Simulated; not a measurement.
# Ag2P2Eu2, PBE: a self-consistent calculation at fixed positions

Program: an electronic-structure code (development build), plane waves with its own PAW datasets. The cell is strained, with displaced atoms. It was generated, and needn't be a real material.

## Input

Lengths are in Å, energies in eV and positions fractional. Keys for the starting density, mixing and convergence are left out.

```yaml
crystal:
  lattice:
    - [2.108826, 3.759563, 0.054347]
    - [-2.198084, 3.811096, 0.039419]
    - [0.027366, 0.099243, 8.015958]
  atoms:
    - { symbol: Ag, position: [0.380875, 0.290725, 0.716287] }
    - { symbol: Ag, position: [0.712145, 0.708626, 0.256647] }
    - { symbol: P, position: [0.334027, 0.313787, 0.272774] }
    - { symbol: P, position: [0.58168, 0.738289, 0.721194] }
    - { symbol: Eu, position: [0.955299, 0.949517, 0.994759] }
    - { symbol: Eu, position: [0.960782, 0.009421, 0.491637] }
kpoints:
  mp_grid: { grid: [5, 5, 3], shift: [0.5, 0.5, 0.5] }
magnetization:
  spin_polarized: false
scf:
  occupations: { method: fermi_dirac }
  lower_state_search: "off"
hamiltonian:
  pseudopotentials: { kind: paw }
  xc: pbe
basis:
  ecutwfc: 420
```

## Result

- Free energy: -34214.9289 eV per cell, -5702.4881 eV per atom (its zero depends on the PAW datasets)
- Energy extrapolated to zero smearing: -34214.0453 eV per cell
- Valence electrons: 82
- k-points at the start of the run: 38
- Spin: not polarised

Electrons near each atom are the smooth valence density's integral over a sphere (radii in Å: Ag 1.40, P 1.39, Eu 1.40). The spheres may overlap, only waves up to 11 Å⁻¹ are summed, and the values aren't ionic charges.

| Atom | Electrons |
|---|---|
| Ag 1 | 18.45 |
| Ag 2 | 18.42 |
| P 3 | 4.73 |
| P 4 | 4.86 |
| Eu 5 | 14.74 |
| Eu 6 | 14.84 |

Long-wave Fourier components of the smooth valence density, as its integral over the cell times exp(-iG·r), in electrons:

| h k l | d, Å | Re | Im |
|---|---|---|---|
| 0 0 1 | 8.014 | -5.94 | -0.71 |
| 0 0 2 | 4.007 | -10.1 | -3.06 |
| 1 1 0 | 3.784 | -1.59 | 14.2 |
| 0 1 0 | 3.781 | 13.8 | 3.13 |
| 1 0 0 | 3.705 | 4.36 | 9.16 |
| 1 1 1 | 3.455 | -14.0 | 7.78 |
| 0 1 1 | 3.428 | 22.2 | 6.80 |
| 0 1 -1 | 3.412 | -21.1 | 5.47 |
| 1 1 -1 | 3.389 | 15.0 | -3.94 |
| 1 0 1 | 3.387 | 22.0 | -5.76 |
| 1 0 -1 | 3.339 | -16.6 | 9.34 |
| 1 1 2 | 2.786 | 36.7 | 5.77 |
| 0 1 2 | 2.759 | 18.7 | 3.56 |
| 1 0 2 | 2.746 | 25.4 | 6.01 |

This state isn't known to be the ground state.
